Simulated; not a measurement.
# Ge2Ni2Dy, r2SCAN: a self-consistent calculation at fixed positions

Program: an electronic-structure code (development build), plane waves with its own PAW datasets. The cell is a known structure type with other elements put in, then strained and with its atoms displaced. It was generated, and needn't be a real material.

## Input

Lengths are in Å, energies in eV and positions fractional. Keys for the starting density, mixing and convergence are left out.

```yaml
crystal:
  lattice:
    - [0.066789, 4.041184, 0.085346]
    - [4.081919, 0.066789, 0.003572]
    - [2.06993, 1.948279, -4.931362]
  atoms:
    - { symbol: Ge, position: [0.371009, 0.378352, 0.243157] }
    - { symbol: Ge, position: [0.642721, 0.62013, 0.761746] }
    - { symbol: Ni, position: [0.76025, 0.256046, 0.49466] }
    - { symbol: Ni, position: [0.211741, 0.759162, 0.49698] }
    - { symbol: Dy, position: [0.001846, 0.998764, 0.992128] }
kpoints:
  mp_grid: { grid: [5, 5, 4], shift: [0.5, 0.0, 0.5] }
magnetization:
  spin_polarized: false
scf:
  occupations: { method: fermi_dirac }
  lower_state_search: standard
hamiltonian:
  pseudopotentials: { kind: paw }
  xc: r2scan
basis:
  ecutwfc: 500
```

## Result

- Free energy: -30912.9566 eV per cell, -6182.5913 eV per atom (its zero depends on the PAW datasets)
- Energy extrapolated to zero smearing: -30912.7702 eV per cell
- Valence electrons: 84
- k-points at the start of the run: 50
- Spin: not polarised

Electrons near each atom are the smooth valence density's integral over a sphere (radii in Å: Ge 1.40, Ni 1.38, Dy 1.40). The spheres may overlap, only waves up to 11 Å⁻¹ are summed, and the values aren't ionic charges.

| Atom | Electrons |
|---|---|
| Ge 1 | 13.33 |
| Ge 2 | 13.35 |
| Ni 3 | 17.79 |
| Ni 4 | 17.84 |
| Dy 5 | 17.84 |

Long-wave Fourier components of the smooth valence density, as its integral over the cell times exp(-iG·r), in electrons:

| h k l | d, Å | Re | Im |
|---|---|---|---|
| 0 0 1 | 4.973 | -14.5 | -0.06 |
| 1 0 0 | 3.797 | 4.81 | 0.86 |
| 0 1 0 | 3.776 | -0.97 | 0.03 |
| 0 1 1 | 3.774 | -1.90 | 1.01 |
| 1 0 1 | 3.687 | -6.97 | 1.05 |
| 1 1 1 | 2.918 | 4.63 | -2.25 |
| 1 -1 0 | 2.824 | 4.69 | -4.69 |
| 1 0 -1 | 2.617 | 20.0 | -1.30 |
| 0 1 -1 | 2.574 | 22.5 | -0.23 |
| 0 1 2 | 2.572 | 23.0 | 0.91 |
| 1 1 0 | 2.551 | 35.1 | 0.99 |
| 1 0 2 | 2.510 | 24.0 | 0.70 |
| 1 -1 -1 | 2.487 | 34.3 | 1.95 |
| 0 0 2 | 2.486 | 18.1 | 2.90 |

This state isn't known to be the ground state.
